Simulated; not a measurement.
# Cd2H4O4, PBE: a self-consistent calculation at fixed positions

Program: an electronic-structure code (development build), plane waves with its own PAW datasets. The cell is strained, with displaced atoms. It was generated, and needn't be a real material.

## Input

Lengths are in Å, energies in eV and positions fractional. Keys for the starting density, mixing and convergence are left out.

```yaml
crystal:
  lattice:
    - [-0.027701, -0.057979, 3.388524]
    - [5.689824, 0.048231, 0.104881]
    - [2.874587, 5.108111, 1.660765]
  atoms:
    - { symbol: Cd, position: [0.840027, 0.847934, 0.309418] }
    - { symbol: Cd, position: [0.139371, 0.14444, 0.696384] }
    - { symbol: H, position: [0.149258, 0.667337, 0.687537] }
    - { symbol: H, position: [0.838894, 0.348422, 0.318655] }
    - { symbol: H, position: [0.854174, 0.51485, 0.992665] }
    - { symbol: O, position: [0.494862, 0.13107, 0.982075] }
    - { symbol: O, position: [0.215314, 0.592825, 0.558906] }
    - { symbol: O, position: [0.798434, 0.161863, 0.455396] }
    - { symbol: H, position: [0.251966, 0.667626, 0.999022] }
    - { symbol: O, position: [0.947347, 0.694994, 0.992362] }
kpoints:
  mp_grid: { grid: [6, 4, 4], shift: [0.0, 0.0, 0.5] }
magnetization:
  spin_polarized: false
scf:
  occupations: { method: fermi_dirac }
  lower_state_search: "off"
hamiltonian:
  pseudopotentials: { kind: paw }
  xc: pbe
basis:
  ecutwfc: 420
```

## Result

- Free energy: -18839.6882 eV per cell, -1883.9688 eV per atom (its zero depends on the PAW datasets)
- Energy extrapolated to zero smearing: -18839.6829 eV per cell
- Valence electrons: 68
- k-points at the start of the run: 48
- Spin: not polarised

Electrons near each atom are the smooth valence density's integral over a sphere (radii in Å: Cd 1.40, H 0.66, O 0.95). The spheres may overlap, only waves up to 11 Å⁻¹ are summed, and the values aren't ionic charges.

| Atom | Electrons |
|---|---|
| Cd 1 | 18.70 |
| Cd 2 | 18.88 |
| H 3 | 0.92 |
| H 4 | 1.08 |
| H 5 | 0.80 |
| O 6 | 5.49 |
| O 7 | 5.77 |
| O 8 | 5.86 |
| H 9 | 0.86 |
| O 10 | 5.86 |

Long-wave Fourier components of the smooth valence density, as its integral over the cell times exp(-iG·r), in electrons:

| h k l | d, Å | Re | Im |
|---|---|---|---|
| 0 0 1 | 5.110 | -10.5 | 1.63 |
| 0 1 1 | 5.008 | 17.9 | 1.26 |
| 0 1 0 | 4.936 | 18.6 | 0.43 |
| 1 0 0 | 3.248 | 19.7 | 2.24 |
| 1 0 1 | 3.183 | 16.5 | 1.58 |
| 0 1 2 | 2.945 | -21.0 | 4.50 |
| 1 1 1 | 2.924 | 12.2 | 2.42 |
| 0 1 -1 | 2.901 | -20.5 | 3.37 |
| 1 -1 0 | 2.897 | 15.6 | -0.56 |
| 0 2 1 | 2.845 | 24.8 | 1.77 |
| 1 -1 -1 | 2.562 | -6.64 | -12.4 |
| 1 1 0 | 2.561 | -6.67 | 9.92 |
| 0 0 2 | 2.555 | -3.81 | 1.43 |
| 1 1 2 | 2.516 | -8.79 | 8.95 |

This state isn't known to be the ground state.
